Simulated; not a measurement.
# O4Cl2Cd2Bi2, HSE06: a self-consistent calculation at fixed positions

Program: an electronic-structure code (development build), plane waves with its own PAW datasets. The cell is strained, with displaced atoms. It was generated, and needn't be a real material.

## Input

Lengths are in Å, energies in eV and positions fractional. Keys for the starting density, mixing and convergence are left out.

```yaml
crystal:
  lattice:
    - [7.466234, 0.019025, -0.132606]
    - [0.010379, 4.254725, 0.009608]
    - [-1.295416, 0.010744, 6.055835]
  atoms:
    - { symbol: O, position: [0.861619, 0.274343, 0.572317] }
    - { symbol: O, position: [0.134789, 0.698187, 0.494721] }
    - { symbol: O, position: [0.410009, 0.218899, 0.561159] }
    - { symbol: O, position: [0.584316, 0.739546, 0.428065] }
    - { symbol: Cl, position: [0.815065, 0.761054, 0.035759] }
    - { symbol: Cl, position: [0.184795, 0.245638, 0.957304] }
    - { symbol: Cd, position: [0.891889, 0.792146, 0.641567] }
    - { symbol: Cd, position: [0.117907, 0.227998, 0.317011] }
    - { symbol: Bi, position: [0.60375, 0.215874, 0.311672] }
    - { symbol: Bi, position: [0.407587, 0.753097, 0.705354] }
kpoints:
  mp_grid: { grid: [2, 3, 2], shift: [0, 0, 0] }
magnetization:
  spin_polarized: false
scf:
  occupations: { method: gaussian, width: 0.0146 }
hamiltonian:
  pseudopotentials: { kind: paw }
  xc: hse06
basis:
  ecutwfc: 420
```

## Result

The hybrid ran on the mesh above. Its free energy and density were then corrected to a 3×4×3 mesh, by adding the change that a PBE run showed between the two meshes.

- Free energy: -45746.4011 eV per cell, -4574.6401 eV per atom (its zero depends on the PAW datasets)
- Valence electrons: 108
- k-points at the start of the run: 8
- Spin: not polarised

Electrons near each atom are the smooth valence density's integral over a sphere (radii in Å: O 0.95, Cl 1.28, Cd 1.40, Bi 1.40). The spheres may overlap, only waves up to 11 Å⁻¹ are summed, and the values aren't ionic charges.

| Atom | Electrons |
|---|---|
| O 1 | 5.63 |
| O 2 | 5.64 |
| O 3 | 5.67 |
| O 4 | 5.68 |
| Cl 5 | 6.22 |
| Cl 6 | 6.26 |
| Cd 7 | 18.75 |
| Cd 8 | 18.57 |
| Bi 9 | 12.67 |
| Bi 10 | 12.64 |

Long-wave Fourier components of the smooth valence density, as its integral over the cell times exp(-iG·r), in electrons:

| h k l | d, Å | Re | Im |
|---|---|---|---|
| 1 0 0 | 7.273 | 9.40 | -0.14 |
| 0 0 1 | 6.032 | -36.1 | 0.26 |
| 1 0 -1 | 5.266 | 2.17 | -2.27 |
| 0 1 0 | 4.255 | 7.41 | -0.28 |
| 1 0 1 | 4.199 | -5.64 | -2.05 |
| 1 1 0 | 3.682 | -13.6 | 1.84 |
| 1 -1 0 | 3.663 | 15.4 | 2.74 |
| 2 0 0 | 3.637 | 7.70 | -0.60 |
| 0 1 1 | 3.484 | -34.6 | -2.64 |
| 2 0 -1 | 3.483 | 32.0 | -3.49 |
| 0 1 -1 | 3.469 | 30.6 | -2.06 |
| 1 1 -1 | 3.310 | 4.36 | -9.25 |
| 1 -1 -1 | 3.309 | -0.90 | 3.72 |
| 1 0 -2 | 3.040 | -8.56 | 9.29 |

This state isn't known to be the ground state.
